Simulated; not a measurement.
# GeAg2S4Ba, PBE: a self-consistent calculation at fixed positions

Program: an electronic-structure code (development build), plane waves with its own PAW datasets. The cell matches entry 7209358 of the Crystallography Open Database, at 1.008 times its volume per atom.

## Input

Lengths are in Å, energies in eV and positions fractional. Keys for the starting density, mixing and convergence are left out.

```yaml
crystal:
  lattice:
    - [-3.42255, 3.42255, 4.018539]
    - [3.42255, -3.42255, 4.018539]
    - [3.42255, 3.42255, -4.018539]
  atoms:
    - { symbol: Ge, position: [0.5, 0.5, 0.0] }
    - { symbol: Ag, position: [0.75, 0.25, 0.5] }
    - { symbol: Ag, position: [0.25, 0.75, 0.5] }
    - { symbol: S, position: [0.5323, 0.5323, 0.3766] }
    - { symbol: S, position: [0.4677, 0.8443, 0.0] }
    - { symbol: S, position: [0.1557, 0.1557, 0.6234] }
    - { symbol: S, position: [0.8443, 0.4677, 0.0] }
    - { symbol: Ba, position: [0.0, 0.0, 0.0] }
kpoints:
  mp_grid: { grid: [4, 4, 4], shift: [0.5, 0.5, 0.5] }
magnetization:
  spin_polarized: false
scf:
  occupations: { method: methfessel_paxton, width: 0.0429 }
  lower_state_search: "off"
hamiltonian:
  pseudopotentials: { kind: paw }
  xc: pbe
basis:
  ecutwfc: 420
```

## Result

- Free energy: -29040.1233 eV per cell, -3630.0154 eV per atom (its zero depends on the PAW datasets)
- Energy extrapolated to zero smearing: -29040.1233 eV per cell
- Valence electrons: 86
- k-points at the start of the run: 11
- Spin: not polarised

Electrons near each atom are the smooth valence density's integral over a sphere (radii in Å: Ge 1.40, Ag 1.40, S 1.32, Ba 1.40). The spheres may overlap, only waves up to 11 Å⁻¹ are summed, and the values aren't ionic charges.

| Atom | Electrons |
|---|---|
| Ge 1 | 13.41 |
| Ag 2 | 17.97 |
| Ag 3 | 17.97 |
| S 4 | 5.40 |
| S 5 | 5.40 |
| S 6 | 5.40 |
| S 7 | 5.40 |
| Ba 8 | 7.33 |

Long-wave Fourier components of the smooth valence density, as its integral over the cell times exp(-iG·r), in electrons:

| h k l | d, Å | Re | Im |
|---|---|---|---|
| 0 1 0 | 5.211 | -9.26 | 0.00 |
| 0 1 -1 | 5.211 | -9.26 | 0.00 |
| 1 0 0 | 5.211 | -9.26 | 0.00 |
| 1 0 -1 | 5.211 | -9.26 | 0.00 |
| 0 0 1 | 4.840 | -11.6 | 0.00 |
| 1 -1 0 | 4.840 | -11.6 | 0.00 |
| 1 1 -1 | 4.019 | -19.5 | 0.00 |
| 1 -1 1 | 3.423 | 32.8 | 0.00 |
| 1 -1 -1 | 3.423 | 32.8 | 0.00 |
| 0 2 -1 | 3.092 | 38.5 | 8.83 |
| 1 1 0 | 3.092 | 38.5 | -8.83 |
| 1 1 -2 | 3.092 | 38.5 | -8.83 |
| 2 0 -1 | 3.092 | 38.5 | 8.83 |
| 0 1 1 | 2.861 | -4.73 | 5.33 |

This state isn't known to be the ground state.
